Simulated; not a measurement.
# ICF4Bi2, a composed functional: a self-consistent calculation at fixed positions

Program: an electronic-structure code (development build), plane waves with its own PAW datasets. The cell is a known structure type with other elements put in, at an estimated volume. It was generated, and needn't be a real material.

## Input

Lengths are in Å, energies in eV and positions fractional. Keys for the starting density, mixing and convergence are left out.

```yaml
crystal:
  lattice:
    - [3.835071, 0.0, 0.0]
    - [0.0, 3.835071, 0.0]
    - [0.0, 0.0, 9.435585]
  atoms:
    - { symbol: I, position: [0.0, 0.0, 0.5] }
    - { symbol: C, position: [0.0, 0.0, 0.0] }
    - { symbol: F, position: [0.5, 0.0, 0.862] }
    - { symbol: F, position: [0.0, 0.5, 0.862] }
    - { symbol: F, position: [0.5, 0.0, 0.138] }
    - { symbol: F, position: [0.0, 0.5, 0.138] }
    - { symbol: Bi, position: [0.5, 0.5, 0.7423] }
    - { symbol: Bi, position: [0.5, 0.5, 0.2577] }
kpoints:
  mp_grid: { grid: [5, 5, 2], shift: [0.5, 0.5, 0.5] }
magnetization:
  spin_polarized: false
scf:
  occupations: { method: methfessel_paxton, width: 0.0971 }
  lower_state_search: "off"
hamiltonian:
  pseudopotentials: { kind: paw }
  xc: { exchange: { pbe: 0.89, b88: 0.11 }, correlation: lda }
basis:
  ecutwfc: 420
```

## Result

- Free energy: -36093.0154 eV per cell, -4511.6269 eV per atom (its zero depends on the PAW datasets)
- Energy extrapolated to zero smearing: -36093.0125 eV per cell
- Valence electrons: 79
- k-points at the start of the run: 6
- Spin: not polarised

Electrons near each atom are the smooth valence density's integral over a sphere (radii in Å: I 1.40, C 1.06, F 0.96, Bi 1.40). The spheres may overlap, only waves up to 11 Å⁻¹ are summed, and the values aren't ionic charges.

| Atom | Electrons |
|---|---|
| I 1 | 15.18 |
| C 2 | 2.96 |
| F 3 | 6.72 |
| F 4 | 6.72 |
| F 5 | 6.72 |
| F 6 | 6.72 |
| Bi 7 | 12.70 |
| Bi 8 | 12.70 |

Long-wave Fourier components of the smooth valence density, as its integral over the cell times exp(-iG·r), in electrons:

| h k l | d, Å | Re | Im |
|---|---|---|---|
| 0 0 1 | 9.436 | 4.14 | 0.00 |
| 0 0 2 | 4.718 | -9.38 | 0.00 |
| 0 1 0 | 3.835 | -4.47 | 0.00 |
| 1 0 0 | 3.835 | -4.47 | 0.00 |
| 0 1 1 | 3.553 | -8.02 | 0.00 |
| 0 1 -1 | 3.553 | -8.02 | 0.00 |
| 1 0 1 | 3.553 | -8.02 | 0.00 |
| 1 0 -1 | 3.553 | -8.02 | 0.00 |
| 0 0 3 | 3.145 | -24.9 | 0.00 |
| 0 1 2 | 2.976 | 27.7 | 0.00 |
| 0 1 -2 | 2.976 | 27.7 | 0.00 |
| 1 0 2 | 2.976 | 27.7 | 0.00 |
| 1 0 -2 | 2.976 | 27.7 | 0.00 |
| 1 1 0 | 2.712 | 4.49 | 0.00 |

This state isn't known to be the ground state.
